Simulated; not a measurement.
# H2O2TiC2, r2SCAN: a self-consistent calculation at fixed positions

Program: an electronic-structure code (development build), plane waves with its own PAW datasets. The cell is a known structure type with other elements put in, at an estimated volume. It was generated, and needn't be a real material.

## Input

Lengths are in Å, energies in eV and positions fractional. Keys for the starting density, mixing and convergence are left out.

```yaml
crystal:
  lattice:
    - [2.66765714, 0.0, 0.0]
    - [-1.33382361, 2.31025745, 0.0]
    - [0.0, 0.0, 28.05195104]
  atoms:
    - { symbol: H, position: [0.66667, 0.33333, 0.38552] }
    - { symbol: O, position: [0.66667, 0.33333, 0.41882] }
    - { symbol: Ti, position: [0.0, 0.0, 0.45953], spin: 1.0 }
    - { symbol: O, position: [0.33333, 0.66667, 0.49966] }
    - { symbol: H, position: [0.33333, 0.66667, 0.53303] }
    - { symbol: C, position: [0.0, 0.0, 0.61502] }
    - { symbol: C, position: [0.66667, 0.33333, 0.61502] }
kpoints:
  mp_grid: { grid: [8, 8, 1], shift: [0.0, 0.0, 0.0] }
magnetization:
  spin_polarized: true
scf:
  occupations: { method: fermi_dirac }
hamiltonian:
  pseudopotentials: { kind: paw }
  xc: r2scan
basis:
  ecutwfc: 500
```

## Result

- Free energy: -4177.0571 eV per cell, -596.7224 eV per atom (its zero depends on the PAW datasets)
- Energy extrapolated to zero smearing: -4177.0316 eV per cell
- Valence electrons: 34
- k-points at the start of the run: 10
- Spin: collinear, with every site's spin moment under 0.01 μB

Electrons near each atom are the smooth valence density's integral over a sphere (radii in Å: H 0.66, O 0.95, Ti 1.40, C 1.06). The spheres may overlap, only waves up to 11 Å⁻¹ are summed, and the values aren't ionic charges.

| Atom | Electrons |
|---|---|
| H 1 | 1.14 |
| O 2 | 6.14 |
| Ti 3 | 13.00 |
| O 4 | 6.15 |
| H 5 | 1.12 |
| C 6 | 4.24 |
| C 7 | 4.24 |

Long-wave Fourier components of the smooth valence density, as its integral over the cell times exp(-iG·r), in electrons:

| h k l | d, Å | Re | Im |
|---|---|---|---|
| 0 0 1 | 28.052 | -30.4 | -1.11 |
| 0 0 2 | 14.026 | 21.2 | 3.58 |
| 0 0 3 | 9.351 | -10.2 | -7.66 |
| 0 0 4 | 7.013 | 1.59 | 12.1 |
| 0 0 5 | 5.610 | 2.37 | -14.9 |
| 0 0 6 | 4.675 | -1.93 | 14.5 |
| 0 0 7 | 4.007 | -0.81 | -10.8 |
| 0 0 8 | 3.506 | 3.34 | 5.10 |
| 0 0 9 | 3.117 | -4.05 | 0.22 |
| 0 0 10 | 2.805 | 2.82 | -3.37 |
| 0 0 11 | 2.550 | -0.63 | 3.76 |
| 0 0 12 | 2.338 | -1.27 | -2.10 |
| 0 1 0 | 2.310 | 2.60 | -1.42 |
| 1 -1 0 | 2.310 | 2.60 | -1.42 |

This state isn't known to be the ground state.
